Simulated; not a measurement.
# F8Na2Au2, r2SCAN with spin-orbit coupling: a self-consistent calculation at fixed positions

Program: an electronic-structure code (development build), plane waves with its own PAW datasets. The cell is strained, with displaced atoms. It was generated, and needn't be a real material.

## Input

Lengths are in Å, energies in eV and positions fractional. Keys for the starting density, mixing and convergence are left out.

```yaml
crystal:
  lattice:
    - [0.018532, 5.736821, -0.012386]
    - [5.769243, 0.018532, -0.024687]
    - [2.916845, 2.889195, -5.213262]
  atoms:
    - { symbol: F, position: [0.800805, 0.332358, 0.724693] }
    - { symbol: F, position: [0.332976, 0.490761, 0.716637] }
    - { symbol: F, position: [0.446202, 0.006065, 0.690339] }
    - { symbol: F, position: [0.930458, 0.807528, 0.724566] }
    - { symbol: F, position: [0.681989, 0.535688, 0.265614] }
    - { symbol: F, position: [0.181059, 0.694176, 0.266809] }
    - { symbol: F, position: [0.010287, 0.218861, 0.243416] }
    - { symbol: F, position: [0.54871, 0.009465, 0.290496] }
    - { symbol: Na, position: [0.263415, 0.254048, 0.508212] }
    - { symbol: Na, position: [0.777221, 0.777172, 0.484644] }
    - { symbol: Au, position: [0.524446, 0.03173, 0.967111] }
    - { symbol: Au, position: [0.977238, 0.489644, 0.992516] }
kpoints:
  mp_grid: { grid: [4, 4, 4], shift: [0.5, 0.5, 0.0] }
magnetization:
  noncollinear: true
  spin_orbit: true
scf:
  occupations: { method: fermi_dirac }
hamiltonian:
  pseudopotentials: { kind: paw_fr }
  xc: r2scan
basis:
  ecutwfc: 500
```

## Result

- Free energy: -35729.7533 eV per cell, -2977.4794 eV per atom (its zero depends on the PAW datasets)
- Energy extrapolated to zero smearing: -35729.7523 eV per cell
- Valence electrons: 112
- k-points at the start of the run: 32
- Spin: spinor wavefunctions, with every site's spin moment under 0.01 μB

Electrons near each atom are the smooth valence density's integral over a sphere (radii in Å: F 0.96, Na 1.40, Au 1.40). The spheres may overlap, only waves up to 11 Å⁻¹ are summed, and the values aren't ionic charges.

| Atom | Electrons |
|---|---|
| F 1 | 6.75 |
| F 2 | 6.67 |
| F 3 | 6.65 |
| F 4 | 6.70 |
| F 5 | 6.68 |
| F 6 | 6.64 |
| F 7 | 6.81 |
| F 8 | 6.63 |
| Na 9 | 8.38 |
| Na 10 | 8.39 |
| Au 11 | 17.72 |
| Au 12 | 18.17 |

Long-wave Fourier components of the smooth valence density, as the integral over the cell of the density times exp(-iG·r), in electrons:

| h k l | d, Å | Re | Im |
|---|---|---|---|
| 0 0 1 | 5.194 | 6.73 | 3.08 |
| 0 1 1 | 5.062 | -0.56 | -2.69 |
| 1 0 1 | 5.031 | 3.93 | 0.57 |
| 0 1 0 | 5.025 | -0.88 | -3.43 |
| 1 0 0 | 5.013 | -0.47 | 7.09 |
| 1 1 1 | 4.081 | -22.2 | -5.93 |
| 1 -1 0 | 4.055 | -24.1 | -2.79 |
| 1 1 2 | 3.224 | -39.8 | -1.28 |
| 1 -1 -1 | 3.201 | -38.7 | 0.45 |
| 1 1 0 | 3.195 | -35.3 | 4.56 |
| 1 -1 1 | 3.192 | -30.0 | -0.71 |
| 0 1 2 | 2.981 | 0.06 | -0.02 |
| 1 0 2 | 2.970 | -3.88 | -3.12 |
| 1 0 -1 | 2.959 | 1.85 | 6.76 |

This state isn't known to be the ground state.
